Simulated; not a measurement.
# N4Sr4H8, a composed functional: a self-consistent calculation at fixed positions

Program: an electronic-structure code (development build), plane waves with its own PAW datasets. The cell is a known structure type with other elements put in, at an estimated volume. It was generated, and needn't be a real material.

## Input

Lengths are in Å, energies in eV and positions fractional. Keys for the starting density, mixing and convergence are left out.

```yaml
crystal:
  lattice:
    - [0.0, 5.932489, 0.0]
    - [5.932489, 0.0, 0.0]
    - [2.966245, 2.966245, -6.014834]
  atoms:
    - { symbol: "N", position: [0.641, 0.653, 0.226] }
    - { symbol: "N", position: [0.347, 0.867, 0.774] }
    - { symbol: "N", position: [0.133, 0.121, 0.226] }
    - { symbol: "N", position: [0.879, 0.359, 0.774] }
    - { symbol: Sr, position: [0.503, 0.003, 0.994] }
    - { symbol: Sr, position: [0.997, 0.497, 0.006] }
    - { symbol: H, position: [0.512458, 0.48672, 0.237793] }
    - { symbol: H, position: [0.51328, 0.750251, 0.762207] }
    - { symbol: H, position: [0.249749, 0.275487, 0.237793] }
    - { symbol: H, position: [0.724513, 0.487542, 0.762207] }
    - { symbol: H, position: [0.623865, 0.565042, 0.411055] }
    - { symbol: H, position: [0.434958, 0.034921, 0.588945] }
    - { symbol: H, position: [0.965079, 0.023903, 0.411055] }
    - { symbol: H, position: [0.976097, 0.376135, 0.588945] }
    - { symbol: Sr, position: [0.0, 0.0, 0.0] }
    - { symbol: Sr, position: [0.25, 0.75, 0.5] }
kpoints:
  mp_grid: { grid: [4, 4, 3], shift: [0.5, 0.5, 0.5] }
magnetization:
  spin_polarized: false
scf:
  occupations: { method: fermi_dirac, width: 0.0154 }
  lower_state_search: "off"
hamiltonian:
  pseudopotentials: { kind: paw }
  xc: { exchange: { rpw86: 0.16, b88: 0.84 }, correlation: lda }
basis:
  ecutwfc: 420
```

## Result

- Free energy: -16117.0711 eV per cell, -1007.3169 eV per atom (its zero depends on the PAW datasets)
- Energy extrapolated to zero smearing: -16117.0678 eV per cell
- Valence electrons: 68
- k-points at the start of the run: 24
- Spin: not polarised

Electrons near each atom are the smooth valence density's integral over a sphere (radii in Å: N 1.02, Sr 1.40, H 0.66). The spheres may overlap, only waves up to 11 Å⁻¹ are summed, and the values aren't ionic charges.

| Atom | Electrons |
|---|---|
| N 1 | 5.06 |
| N 2 | 5.06 |
| N 3 | 5.06 |
| N 4 | 5.06 |
| Sr 5 | 8.27 |
| Sr 6 | 8.27 |
| H 7 | 0.72 |
| H 8 | 0.72 |
| H 9 | 0.72 |
| H 10 | 0.72 |
| H 11 | 0.73 |
| H 12 | 0.73 |
| H 13 | 0.73 |
| H 14 | 0.73 |
| Sr 15 | 8.38 |
| Sr 16 | 8.18 |

Long-wave Fourier components of the smooth valence density, as its integral over the cell times exp(-iG·r), in electrons:

| h k l | d, Å | Re | Im |
|---|---|---|---|
| 0 0 1 | 6.015 | 15.9 | 0.01 |
| 0 1 1 | 5.321 | 6.78 | -6.90 |
| 1 0 1 | 5.321 | 6.78 | 6.90 |
| 0 1 0 | 5.321 | 6.78 | 6.90 |
| 1 0 0 | 5.321 | 6.79 | -6.90 |
| 1 1 1 | 4.195 | -11.0 | 0.00 |
| 1 -1 0 | 4.195 | -11.0 | 0.00 |
| 1 1 2 | 3.441 | -0.03 | 17.6 |
| 1 -1 1 | 3.441 | -0.03 | -17.6 |
| 1 -1 -1 | 3.441 | -0.03 | 17.6 |
| 1 1 0 | 3.441 | -0.03 | -17.6 |
| 0 1 2 | 3.322 | 5.48 | 5.08 |
| 1 0 2 | 3.322 | 5.48 | -5.08 |
| 0 1 -1 | 3.322 | 5.49 | -5.09 |

This state isn't known to be the ground state.
